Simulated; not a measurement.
# Mn2Se4Cs4, a composed functional: a self-consistent calculation at fixed positions

Program: an electronic-structure code (development build), plane waves with its own PAW datasets. The cell is strained, with displaced atoms. It was generated, and needn't be a real material.

## Input

Lengths are in Å, energies in eV and positions fractional. Keys for the starting density, mixing and convergence are left out.

```yaml
crystal:
  lattice:
    - [-0.052706, -0.078097, 6.464862]
    - [7.193095, 0.029905, -0.059842]
    - [3.651121, 7.026326, -3.346028]
  atoms:
    - { symbol: Mn, position: [0.25287, 0.00565, 0.999093] }
    - { symbol: Mn, position: [0.743156, 0.0014, 0.003443] }
    - { symbol: Se, position: [0.901959, 0.277852, 0.803021] }
    - { symbol: Se, position: [0.103038, 0.718683, 0.19815] }
    - { symbol: Se, position: [0.593486, 0.077761, 0.200724] }
    - { symbol: Se, position: [0.400839, 0.916891, 0.8068] }
    - { symbol: Cs, position: [0.151494, 0.193255, 0.300511] }
    - { symbol: Cs, position: [0.853788, 0.814431, 0.696348] }
    - { symbol: Cs, position: [0.342514, 0.491046, 0.702939] }
    - { symbol: Cs, position: [0.654393, 0.517303, 0.289692] }
kpoints:
  mp_grid: { grid: [3, 3, 3], shift: [0.5, 0.0, 0.5] }
magnetization:
  spin_polarized: false
scf:
  occupations: { method: fermi_dirac }
  lower_state_search: "off"
hamiltonian:
  pseudopotentials: { kind: paw }
  xc: { exchange: { pbe: 0.36, slater: 0.64 }, correlation: vwn5 }
basis:
  ecutwfc: 420
```

## Result

- Free energy: -51814.5385 eV per cell, -5181.4538 eV per atom (its zero depends on the PAW datasets)
- Energy extrapolated to zero smearing: -51814.3153 eV per cell
- Valence electrons: 130
- k-points at the start of the run: 14
- Spin: not polarised

Electrons near each atom are the smooth valence density's integral over a sphere (radii in Å: Mn 1.40, Se 1.40, Cs 1.40). The spheres may overlap, only waves up to 11 Å⁻¹ are summed, and the values aren't ionic charges.

| Atom | Electrons |
|---|---|
| Mn 1 | 14.44 |
| Mn 2 | 14.38 |
| Se 3 | 15.08 |
| Se 4 | 15.07 |
| Se 5 | 15.11 |
| Se 6 | 15.10 |
| Cs 7 | 6.70 |
| Cs 8 | 6.71 |
| Cs 9 | 6.71 |
| Cs 10 | 6.71 |

Long-wave Fourier components of the smooth valence density, as its integral over the cell times exp(-iG·r), in electrons:

| h k l | d, Å | Re | Im |
|---|---|---|---|
| 0 0 1 | 6.971 | 38.8 | -0.62 |
| 0 1 1 | 6.412 | 39.0 | -0.41 |
| 0 1 0 | 6.371 | 39.1 | 0.01 |
| 1 0 -1 | 5.918 | -1.80 | -1.35 |
| 1 0 0 | 5.811 | -0.79 | -1.00 |
| 1 -1 -1 | 4.847 | -0.63 | -0.48 |
| 1 1 0 | 4.769 | -1.90 | -0.31 |
| 1 -1 -2 | 4.024 | 28.3 | 0.52 |
| 1 1 -1 | 3.959 | -29.3 | -2.15 |
| 1 -1 0 | 3.937 | -29.6 | 0.71 |
| 0 1 2 | 3.917 | 27.4 | 0.06 |
| 1 1 1 | 3.913 | 27.6 | 0.11 |
| 0 1 -1 | 3.889 | 25.9 | -0.27 |
| 1 0 -2 | 3.817 | -1.42 | 0.52 |

This state isn't known to be the ground state.
